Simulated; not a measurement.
# Ca6N2Tl3, PBEsol: a self-consistent calculation at fixed positions

Program: an electronic-structure code (development build), plane waves with its own PAW datasets. The cell is a crystal's, with a point defect. It was generated, and needn't be a real material.

## Input

Lengths are in Å, energies in eV and positions fractional. Keys for the starting density, mixing and convergence are left out.

```yaml
crystal:
  lattice:
    - [4.833753, -0.002803, 0.009082]
    - [2.423958, -12.208785, 0.005435]
    - [-0.009045, 0.000353, -4.807102]
  atoms:
    - { symbol: Ca, position: [0.004045, 0.005643, 0.003903] }
    - { symbol: "N", position: [0.110153, 0.797447, 0.997097] }
    - { symbol: "N", position: [0.899478, 0.212778, 0.995308] }
    - { symbol: Ca, position: [0.397968, 0.196046, 0.999419] }
    - { symbol: Ca, position: [0.589489, 0.800268, 0.010458] }
    - { symbol: Ca, position: [0.795882, 0.398581, 0.986016] }
    - { symbol: Tl, position: [0.287509, 0.409696, 0.48417] }
    - { symbol: Tl, position: [0.708372, 0.58898, 0.506297] }
    - { symbol: Tl, position: [0.488372, 0.001533, 0.49124] }
    - { symbol: Ca, position: [0.107374, 0.79879, 0.515229] }
    - { symbol: Ca, position: [0.897555, 0.201718, 0.513187] }
kpoints:
  mp_grid: { grid: [4, 2, 4], shift: [0.0, 0.0, 0.5] }
magnetization:
  spin_polarized: false
scf:
  occupations: { method: fermi_dirac }
  lower_state_search: "off"
hamiltonian:
  pseudopotentials: { kind: paw }
  xc: pbesol
total_charge: -2
basis:
  ecutwfc: 420
```

## Result

- Free energy: -45396.7651 eV per cell, -4126.9786 eV per atom (its zero depends on the PAW datasets)
- Energy extrapolated to zero smearing: -45396.6412 eV per cell
- Valence electrons: 111
- k-points at the start of the run: 16
- Spin: not polarised

Electrons near each atom are the smooth valence density's integral over a sphere (radii in Å: Ca 1.40, N 1.02, Tl 1.40). The spheres may overlap, only waves up to 11 Å⁻¹ are summed, and the values aren't ionic charges.

| Atom | Electrons |
|---|---|
| Ca 1 | 8.58 |
| N 2 | 4.69 |
| N 3 | 4.79 |
| Ca 4 | 8.64 |
| Ca 5 | 8.61 |
| Ca 6 | 8.60 |
| Tl 7 | 11.39 |
| Tl 8 | 11.35 |
| Tl 9 | 11.47 |
| Ca 10 | 8.61 |
| Ca 11 | 8.65 |

Long-wave Fourier components of the smooth valence density, as its integral over the cell times exp(-iG·r), in electrons:

| h k l | d, Å | Re | Im |
|---|---|---|---|
| 0 1 0 | 12.207 | 7.75 | -6.22 |
| 0 2 0 | 6.104 | -3.79 | 7.56 |
| 0 0 1 | 4.807 | -5.54 | 0.44 |
| 1 1 0 | 4.743 | 1.59 | -9.42 |
| 1 0 0 | 4.741 | 1.50 | 5.18 |
| 0 1 -1 | 4.473 | 10.5 | -3.93 |
| 0 1 1 | 4.473 | 10.7 | -4.80 |
| 1 2 0 | 4.158 | 2.99 | 3.63 |
| 1 -1 0 | 4.154 | 1.07 | -4.60 |
| 0 3 0 | 4.069 | -8.28 | -7.24 |
| 0 2 -1 | 3.777 | -15.0 | 7.60 |
| 0 2 1 | 3.776 | -13.5 | 4.62 |
| 1 3 0 | 3.437 | -19.0 | 0.96 |
| 1 -2 0 | 3.433 | -18.7 | -0.40 |

This state isn't known to be the ground state.
